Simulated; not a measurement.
# Ru2B2Tl, r2SCAN with spin-orbit coupling: a self-consistent calculation at fixed positions

Program: an electronic-structure code (development build), plane waves with its own PAW datasets. The cell is a known structure type with other elements put in, then strained and with its atoms displaced. It was generated, and needn't be a real material.

## Input

Lengths are in Å, energies in eV and positions fractional. Keys for the starting density, mixing and convergence are left out.

```yaml
crystal:
  lattice:
    - [0.013632, 3.186417, 0.011617]
    - [3.161124, 0.013632, -0.014278]
    - [1.617785, 1.575285, -6.698261]
  atoms:
    - { symbol: Ru, position: [0.37874, 0.385428, 0.240992] }
    - { symbol: Ru, position: [0.631403, 0.640973, 0.737511] }
    - { symbol: B, position: [0.733722, 0.26177, 0.508985] }
    - { symbol: B, position: [0.245194, 0.775328, 0.502982] }
    - { symbol: Tl, position: [0.006732, 0.991004, 0.994353] }
kpoints:
  mp_grid: { grid: [6, 6, 3], shift: [0.5, 0.0, 0.5] }
magnetization:
  noncollinear: true
  spin_orbit: true
scf:
  occupations: { method: methfessel_paxton, width: 0.0105 }
hamiltonian:
  pseudopotentials: { kind: paw_fr }
  xc: r2scan
basis:
  ecutwfc: 500
```

## Result

- Free energy: -23505.8569 eV per cell, -4701.1714 eV per atom (its zero depends on the PAW datasets)
- Energy extrapolated to zero smearing: -23505.8569 eV per cell
- Valence electrons: 51
- k-points at the start of the run: 54
- Spin: spinor wavefunctions, with every site's spin moment under 0.01 μB

Electrons near each atom are the smooth valence density's integral over a sphere (radii in Å: Ru 1.40, B 1.15, Tl 1.40). The spheres may overlap, only waves up to 11 Å⁻¹ are summed, and the values aren't ionic charges.

| Atom | Electrons |
|---|---|
| Ru 1 | 15.14 |
| Ru 2 | 15.35 |
| B 3 | 2.70 |
| B 4 | 2.68 |
| Tl 5 | 11.62 |

Long-wave Fourier components of the smooth valence density, as its integral over the cell times exp(-iG·r), in electrons:

| h k l | d, Å | Re | Im |
|---|---|---|---|
| 0 0 1 | 6.697 | 5.79 | 0.56 |
| 0 0 2 | 3.348 | -10.3 | -2.58 |
| 1 0 0 | 3.105 | -6.87 | 0.15 |
| 1 0 1 | 3.095 | -6.77 | -0.56 |
| 0 1 1 | 3.083 | -7.00 | 0.87 |
| 0 1 0 | 3.070 | -6.39 | 1.54 |
| 1 0 -1 | 2.603 | 17.9 | -1.66 |
| 0 1 2 | 2.591 | 17.5 | 1.37 |
| 1 0 2 | 2.584 | 17.6 | 1.40 |
| 0 1 -1 | 2.569 | 17.4 | -1.67 |
| 1 1 1 | 2.254 | 17.2 | -0.30 |
| 1 -1 0 | 2.234 | 17.0 | -0.01 |
| 0 0 3 | 2.232 | 4.08 | 0.77 |
| 1 1 2 | 2.137 | 5.39 | 0.21 |

This state isn't known to be the ground state.
